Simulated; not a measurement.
# IrF6Ba, r2SCAN: a self-consistent calculation at fixed positions

Program: an electronic-structure code (development build), plane waves with its own PAW datasets. The cell matches entry 2016268 of the Crystallography Open Database, at 1.014 times its volume per atom.

## Input

Lengths are in Å, energies in eV and positions fractional. Keys for the starting density, mixing and convergence are left out.

```yaml
crystal:
  lattice:
    - [3.71535565, 2.14506597, 2.43875814]
    - [-3.71535565, 2.14506597, 2.43875814]
    - [0.0, -4.2901219, 2.43875814]
  atoms:
    - { symbol: Ir, position: [0.0, 0.0, 0.0] }
    - { symbol: F, position: [0.2369, 0.3236, 0.9315] }
    - { symbol: F, position: [0.9315, 0.2369, 0.3236] }
    - { symbol: F, position: [0.3236, 0.9315, 0.2369] }
    - { symbol: F, position: [0.7631, 0.6764, 0.0685] }
    - { symbol: F, position: [0.0685, 0.7631, 0.6764] }
    - { symbol: F, position: [0.6764, 0.0685, 0.7631] }
    - { symbol: Ba, position: [0.5, 0.5001, 0.5] }
kpoints:
  mp_grid: { grid: [4, 4, 4], shift: [0.5, 0.5, 0.5] }
magnetization:
  spin_polarized: false
scf:
  occupations: { method: fermi_dirac }
  lower_state_search: "off"
hamiltonian:
  pseudopotentials: { kind: paw }
  xc: r2scan
basis:
  ecutwfc: 500
```

## Result

- Free energy: -22775.9836 eV per cell, -2846.9980 eV per atom (its zero depends on the PAW datasets)
- Energy extrapolated to zero smearing: -22775.8542 eV per cell
- Valence electrons: 69
- k-points at the start of the run: 32
- Spin: not polarised

Electrons near each atom are the smooth valence density's integral over a sphere (radii in Å: Ir 1.40, F 0.96, Ba 1.40). The spheres may overlap, only waves up to 11 Å⁻¹ are summed, and the values aren't ionic charges.

| Atom | Electrons |
|---|---|
| Ir 1 | 16.47 |
| F 2 | 6.74 |
| F 3 | 6.74 |
| F 4 | 6.74 |
| F 5 | 6.74 |
| F 6 | 6.74 |
| F 7 | 6.74 |
| Ba 8 | 7.28 |

Long-wave Fourier components of the smooth valence density, as its integral over the cell times exp(-iG·r), in electrons:

| h k l | d, Å | Re | Im |
|---|---|---|---|
| 0 1 0 | 4.832 | 14.1 | 0.00 |
| 1 0 0 | 4.832 | 14.1 | 0.00 |
| 0 0 1 | 4.832 | 14.1 | 0.00 |
| 0 1 -1 | 3.715 | 13.0 | 0.00 |
| 1 0 -1 | 3.715 | 13.0 | 0.00 |
| 1 -1 0 | 3.715 | 13.0 | 0.00 |
| 1 1 0 | 3.180 | 8.68 | 0.00 |
| 0 1 1 | 3.180 | 8.68 | 0.00 |
| 1 0 1 | 3.180 | 8.68 | 0.00 |
| 1 1 -1 | 2.945 | 15.6 | 0.00 |
| 1 -1 1 | 2.945 | 15.6 | 0.00 |
| 1 -1 -1 | 2.945 | 15.6 | 0.00 |
| 1 1 1 | 2.439 | -23.1 | 0.00 |
| 0 2 0 | 2.416 | 0.85 | 0.00 |

This state isn't known to be the ground state.
